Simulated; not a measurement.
# Au2Sn2, r2SCAN with spin-orbit coupling: a self-consistent calculation at fixed positions

Program: an electronic-structure code (development build), plane waves with its own PAW datasets. The cell matches entry 9008883 of the Crystallography Open Database, at 1.043 times its volume per atom.

## Input

Lengths are in Å, energies in eV and positions fractional. Keys for the starting density, mixing and convergence are left out.

```yaml
crystal:
  lattice:
    - [2.187454, 3.788778, 0.0]
    - [-2.187454, 3.788778, 0.0]
    - [0.0, 0.0, 5.589823]
  atoms:
    - { symbol: Au, position: [0.0, 0.0, 0.0] }
    - { symbol: Au, position: [0.0, 0.0, 0.5] }
    - { symbol: Sn, position: [0.33333, 0.33334, 0.25] }
    - { symbol: Sn, position: [0.66666, 0.66667, 0.75] }
kpoints:
  mp_grid: { grid: [5, 5, 3], shift: [0.0, 0.0, 0.0] }
magnetization:
  noncollinear: true
  spin_orbit: true
scf:
  occupations: { method: fermi_dirac, width: 0.03 }
hamiltonian:
  pseudopotentials: { kind: paw_fr }
  xc: r2scan
basis:
  ecutwfc: 500
```

## Result

- Free energy: -38334.4775 eV per cell, -9583.6194 eV per atom (its zero depends on the PAW datasets)
- Energy extrapolated to zero smearing: -38334.4772 eV per cell
- Valence electrons: 66
- k-points at the start of the run: 10
- Spin: spinor wavefunctions, with every site's spin moment under 0.01 μB

Electrons near each atom are the smooth valence density's integral over a sphere (radii in Å: Au 1.40, Sn 1.40). The spheres may overlap, only waves up to 11 Å⁻¹ are summed, and the values aren't ionic charges.

| Atom | Electrons |
|---|---|
| Au 1 | 17.94 |
| Au 2 | 17.94 |
| Sn 3 | 12.17 |
| Sn 4 | 12.17 |

Long-wave Fourier components of the smooth valence density, as its integral over the cell times exp(-iG·r), in electrons:

| h k l | d, Å | Re | Im |
|---|---|---|---|
| 1 0 0 | 3.789 | 18.1 | 0.00 |
| 1 1 0 | 3.789 | 18.1 | 0.00 |
| 0 1 0 | 3.789 | 18.1 | 0.00 |
| 1 0 1 | 3.136 | -14.6 | 0.00 |
| 1 0 -1 | 3.136 | 14.6 | 0.00 |
| 1 1 1 | 3.136 | 14.6 | 0.00 |
| 1 1 -1 | 3.136 | -14.6 | 0.00 |
| 0 1 1 | 3.136 | -14.6 | 0.00 |
| 0 1 -1 | 3.136 | 14.6 | 0.00 |
| 0 0 2 | 2.795 | 6.69 | 0.00 |
| 0 1 2 | 2.249 | 22.9 | 0.00 |
| 0 1 -2 | 2.249 | 22.9 | 0.00 |
| 1 0 2 | 2.249 | 22.9 | 0.00 |
| 1 0 -2 | 2.249 | 22.9 | 0.00 |

This state isn't known to be the ground state.
